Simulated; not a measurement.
# SrPdSn3, a composed functional: a self-consistent calculation at fixed positions

Program: an electronic-structure code (development build), plane waves with its own PAW datasets. The cell matches entry 1523463 of the Crystallography Open Database, at 1.007 times its volume per atom.

## Input

Lengths are in Å, energies in eV and positions fractional. Keys for the starting density, mixing and convergence are left out.

```yaml
crystal:
  lattice:
    - [0.0, 4.800494, 0.0]
    - [4.800494, 0.0, 0.0]
    - [2.400247, 2.400247, -5.627301]
  atoms:
    - { symbol: Sr, position: [0.0, 0.0, 0.0] }
    - { symbol: Pd, position: [0.642, 0.642, 0.716] }
    - { symbol: Sn, position: [0.745, 0.245, 0.51] }
    - { symbol: Sn, position: [0.245, 0.745, 0.51] }
    - { symbol: Sn, position: [0.409, 0.409, 0.182] }
kpoints:
  mp_grid: { grid: [4, 4, 3], shift: [0.0, 0.0, 0.0] }
magnetization:
  spin_polarized: false
scf:
  occupations: { method: fermi_dirac }
  lower_state_search: "off"
hamiltonian:
  pseudopotentials: { kind: paw }
  xc:
    exchange: { pbe: { weight: 1.0, kappa: 0.679, mu: 0.2252 } }
    correlation: lda
basis:
  ecutwfc: 420
```

## Result

- Free energy: -28864.9181 eV per cell, -5772.9836 eV per atom (its zero depends on the PAW datasets)
- Energy extrapolated to zero smearing: -28864.8983 eV per cell
- Valence electrons: 70
- k-points at the start of the run: 17
- Spin: not polarised

Electrons near each atom are the smooth valence density's integral over a sphere (radii in Å: Sr 1.40, Pd 1.40, Sn 1.40). The spheres may overlap, only waves up to 11 Å⁻¹ are summed, and the values aren't ionic charges.

| Atom | Electrons |
|---|---|
| Sr 1 | 8.01 |
| Pd 2 | 17.48 |
| Sn 3 | 12.35 |
| Sn 4 | 12.35 |
| Sn 5 | 12.38 |

Long-wave Fourier components of the smooth valence density, as its integral over the cell times exp(-iG·r), in electrons:

| h k l | d, Å | Re | Im |
|---|---|---|---|
| 0 0 1 | 5.627 | -14.3 | 6.27 |
| 0 1 0 | 4.416 | -11.6 | 5.66 |
| 0 1 1 | 4.416 | -11.6 | -5.66 |
| 1 0 0 | 4.416 | -11.6 | 5.66 |
| 1 0 1 | 4.416 | -11.6 | -5.66 |
| 1 1 1 | 3.394 | 8.95 | 0.00 |
| 1 -1 0 | 3.394 | 8.95 | 0.00 |
| 0 1 2 | 2.956 | 16.0 | 2.83 |
| 0 1 -1 | 2.956 | 16.0 | -2.83 |
| 1 0 2 | 2.956 | 16.0 | 2.83 |
| 1 0 -1 | 2.956 | 16.0 | -2.83 |
| 1 1 0 | 2.907 | 21.2 | -2.91 |
| 1 1 2 | 2.907 | 21.2 | 2.91 |
| 1 -1 1 | 2.907 | 21.2 | 2.91 |

This state isn't known to be the ground state.
